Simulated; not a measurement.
# Ni4Si2O8, PBE +U: a self-consistent calculation at fixed positions

Program: an electronic-structure code (development build), plane waves with its own PAW datasets. The cell is a known structure type with other elements put in, at an estimated volume. It was generated, and needn't be a real material.

## Input

Lengths are in Å, energies in eV and positions fractional. Keys for the starting density, mixing and convergence are left out.

```yaml
crystal:
  lattice:
    - [0.0, 5.44605975, 0.0]
    - [5.44605975, 0.0, 0.0]
    - [2.72302987, 2.72302987, -4.57408666]
  atoms:
    - { symbol: Ni, position: [0.875, 0.625, 0.75] }
    - { symbol: Ni, position: [0.375, 0.625, 0.25] }
    - { symbol: Ni, position: [0.375, 0.625, 0.75] }
    - { symbol: Ni, position: [0.375, 0.125, 0.25] }
    - { symbol: Si, position: [0.0, 0.0, 0.0] }
    - { symbol: Si, position: [0.75, 0.25, 0.5] }
    - { symbol: O, position: [0.6, 0.359, 0.282] }
    - { symbol: O, position: [0.109, 0.368, 0.782] }
    - { symbol: O, position: [0.118, 0.359, 0.282] }
    - { symbol: O, position: [0.109, 0.85, 0.782] }
    - { symbol: O, position: [0.15, 0.891, 0.218] }
    - { symbol: O, position: [0.641, 0.4, 0.718] }
    - { symbol: O, position: [0.632, 0.891, 0.218] }
    - { symbol: O, position: [0.641, 0.882, 0.718] }
kpoints:
  mp_grid: { grid: [4, 4, 4], shift: [0.0, 0.0, 0.5] }
magnetization:
  spin_polarized: true
scf:
  occupations: { method: fermi_dirac }
hamiltonian:
  pseudopotentials: { kind: paw }
  xc: pbe
  hubbard:
    projectors: all-electron-ortho-atomic
    sites: [{ species: Ni, l: d, u_eff: 6.73 }]
basis:
  ecutwfc: 420
```

## Result

- Free energy: -29163.7566 eV per cell, -2083.1255 eV per atom (its zero depends on the PAW datasets)
- Energy extrapolated to zero smearing: -29163.7566 eV per cell
- Valence electrons: 128
- k-points at the start of the run: 32 (the crystal's symmetry wasn't imposed)
- Spin: collinear
- Total spin moment of the cell: about 0.0 μB

Electrons near each atom are the smooth valence density's integral over a sphere (radii in Å: Ni 1.38, Si 1.40, O 0.95). The spheres may overlap, only waves up to 11 Å⁻¹ are summed, and the values aren't ionic charges. The spin moments are the program's own, from other spheres that don't overlap.

| Atom | Electrons | Spin moment, μB |
|---|---|---|
| Ni 1 | 18.23 | -1.65 |
| Ni 2 | 18.23 | 1.65 |
| Ni 3 | 18.23 | -1.65 |
| Ni 4 | 18.23 | 1.65 |
| Si 5 | 5.67 | 0.00 |
| Si 6 | 5.67 | 0.00 |
| O 7 | 5.85 | 0.04 |
| O 8 | 5.85 | -0.04 |
| O 9 | 5.85 | 0.04 |
| O 10 | 5.85 | -0.04 |
| O 11 | 5.85 | 0.04 |
| O 12 | 5.85 | -0.04 |
| O 13 | 5.85 | 0.04 |
| O 14 | 5.85 | -0.04 |

Long-wave Fourier components of the smooth valence density, as its integral over the cell times exp(-iG·r), in electrons:

| h k l | d, Å | Re | Im |
|---|---|---|---|
| 0 1 0 | 4.680 | -19.3 | 19.3 |
| 1 0 0 | 4.680 | -19.3 | -19.3 |
| 0 1 1 | 4.680 | -19.3 | -19.3 |
| 1 0 1 | 4.680 | -19.3 | 19.3 |
| 1 1 0 | 2.946 | 1.14 | 0.00 |
| 1 -1 1 | 2.946 | 1.14 | 0.00 |
| 1 -1 -1 | 2.946 | 1.14 | 0.00 |
| 1 1 2 | 2.946 | 1.14 | 0.00 |
| 0 2 1 | 2.723 | 1.31 | 0.00 |
| 2 0 1 | 2.723 | 1.31 | 0.00 |
| 0 1 -1 | 2.661 | 22.7 | 22.7 |
| 1 0 -1 | 2.661 | 22.7 | -22.7 |
| 0 1 2 | 2.661 | 22.7 | -22.7 |
| 1 0 2 | 2.661 | 22.7 | 22.7 |

This state isn't known to be the ground state.
